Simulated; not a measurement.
# SnPdHf, r2SCAN: a self-consistent calculation at fixed positions

Program: an electronic-structure code (development build), plane waves with its own PAW datasets. The cell is a known structure type with other elements put in, then strained and with its atoms displaced. It was generated, and needn't be a real material.

## Input

Lengths are in Å, energies in eV and positions fractional. Keys for the starting density, mixing and convergence are left out.

```yaml
crystal:
  lattice:
    - [0.011154, 3.120716, 3.083552]
    - [3.316481, -0.025615, 3.12032]
    - [3.384455, 3.225458, -0.093589]
  atoms:
    - { symbol: Sn, position: [0.019265, 0.038633, 0.974748] }
    - { symbol: Pd, position: [0.538027, 0.466622, 0.506295] }
    - { symbol: Hf, position: [0.250243, 0.261276, 0.20491] }
kpoints:
  mp_grid: { grid: [5, 5, 5], shift: [0.5, 0.0, 0.5] }
magnetization:
  spin_polarized: false
scf:
  occupations: { method: cold, width: 0.0225 }
  lower_state_search: "off"
hamiltonian:
  pseudopotentials: { kind: paw }
  xc: r2scan
basis:
  ecutwfc: 500
```

## Result

- Free energy: -28757.1366 eV per cell, -9585.7122 eV per atom (its zero depends on the PAW datasets)
- Energy extrapolated to zero smearing: -28757.1366 eV per cell
- Valence electrons: 58
- k-points at the start of the run: 63
- Spin: not polarised

Electrons near each atom are the smooth valence density's integral over a sphere (radii in Å: Sn 1.40, Pd 1.40, Hf 1.40). The spheres may overlap, only waves up to 11 Å⁻¹ are summed, and the values aren't ionic charges.

| Atom | Electrons |
|---|---|
| Sn 1 | 12.55 |
| Pd 2 | 17.36 |
| Hf 3 | 24.10 |

Long-wave Fourier components of the smooth valence density, as the integral over the cell of the density times exp(-iG·r), in electrons:

| h k l | d, Å | Re | Im |
|---|---|---|---|
| 0 0 1 | 3.825 | 1.59 | -16.9 |
| 0 1 0 | 3.723 | -5.19 | -24.6 |
| 1 1 1 | 3.676 | -8.11 | 18.0 |
| 1 0 0 | 3.660 | -3.53 | -17.4 |
| 0 1 1 | 3.344 | 3.19 | -2.55 |
| 1 0 1 | 3.183 | 2.99 | -8.12 |
| 1 1 0 | 3.146 | 2.18 | -2.09 |
| 1 1 2 | 2.333 | 27.9 | 5.45 |
| 1 0 -1 | 2.311 | 28.4 | -7.48 |
| 0 1 -1 | 2.285 | 27.5 | -5.10 |
| 1 -1 0 | 2.279 | 28.0 | -2.12 |
| 1 2 1 | 2.272 | 28.0 | 0.52 |
| 2 1 1 | 2.193 | 26.7 | -1.64 |
| 0 1 2 | 2.027 | -8.04 | 10.2 |

This state isn't known to be the ground state.
